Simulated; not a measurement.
# Sr2Cl4, a composed functional: a self-consistent calculation at fixed positions

Program: an electronic-structure code (development build), plane waves with its own PAW datasets. The cell is strained, with displaced atoms. It was generated, and needn't be a real material.

## Input

Lengths are in Å, energies in eV and positions fractional. Keys for the starting density, mixing and convergence are left out.

```yaml
crystal:
  lattice:
    - [-3.469016, -1.3e-05, 3.472301]
    - [3.460103, 0.016452, 3.463388]
    - [0.016465, 6.973667, 0.016438]
  atoms:
    - { symbol: Sr, position: [0.000794, 0.998556, 0.009307] }
    - { symbol: Sr, position: [0.503853, 0.491903, 0.493694] }
    - { symbol: Cl, position: [0.003386, 0.519679, 0.25034] }
    - { symbol: Cl, position: [0.497174, 0.004385, 0.7566] }
    - { symbol: Cl, position: [0.004254, 0.497225, 0.75121] }
    - { symbol: Cl, position: [0.50877, 0.996033, 0.254458] }
kpoints:
  mp_grid: { grid: [4, 4, 3], shift: [0.0, 0.5, 0.0] }
magnetization:
  spin_polarized: false
scf:
  occupations: { method: fermi_dirac }
  lower_state_search: "off"
hamiltonian:
  pseudopotentials: { kind: paw }
  xc:
    exchange: { pbe: { weight: 1.0, kappa: 1.262, mu: 0.2152 } }
    correlation: lyp
basis:
  ecutwfc: 420
```

## Result

- Free energy: -11436.7503 eV per cell, -1906.1250 eV per atom (its zero depends on the PAW datasets)
- Energy extrapolated to zero smearing: -11436.7503 eV per cell
- Valence electrons: 48
- k-points at the start of the run: 24
- Spin: not polarised

Electrons near each atom are the smooth valence density's integral over a sphere (radii in Å: Sr 1.40, Cl 1.28). The spheres may overlap, only waves up to 11 Å⁻¹ are summed, and the values aren't ionic charges.

| Atom | Electrons |
|---|---|
| Sr 1 | 7.98 |
| Sr 2 | 7.97 |
| Cl 3 | 6.30 |
| Cl 4 | 6.28 |
| Cl 5 | 6.28 |
| Cl 6 | 6.30 |

Long-wave Fourier components of the smooth valence density, as its integral over the cell times exp(-iG·r), in electrons:

| h k l | d, Å | Re | Im |
|---|---|---|---|
| 0 0 1 | 6.973 | 0.12 | -0.76 |
| 1 0 0 | 4.908 | 0.01 | 0.08 |
| 0 1 0 | 4.896 | 0.05 | 0.28 |
| 0 1 1 | 4.019 | 13.2 | 0.20 |
| 1 0 -1 | 4.014 | 11.8 | -0.07 |
| 1 0 1 | 4.014 | 12.5 | -0.31 |
| 0 1 -1 | 3.994 | 11.2 | 0.50 |
| 0 0 2 | 3.487 | -6.46 | 0.48 |
| 1 1 0 | 3.468 | -6.33 | 1.01 |
| 1 -1 0 | 3.465 | -6.34 | -0.59 |
| 1 1 1 | 3.111 | 0.53 | -0.62 |
| 1 -1 -1 | 3.109 | 0.04 | 0.78 |
| 1 1 -1 | 3.099 | -0.67 | 0.39 |
| 1 -1 1 | 3.097 | -0.16 | -0.21 |

This state isn't known to be the ground state.
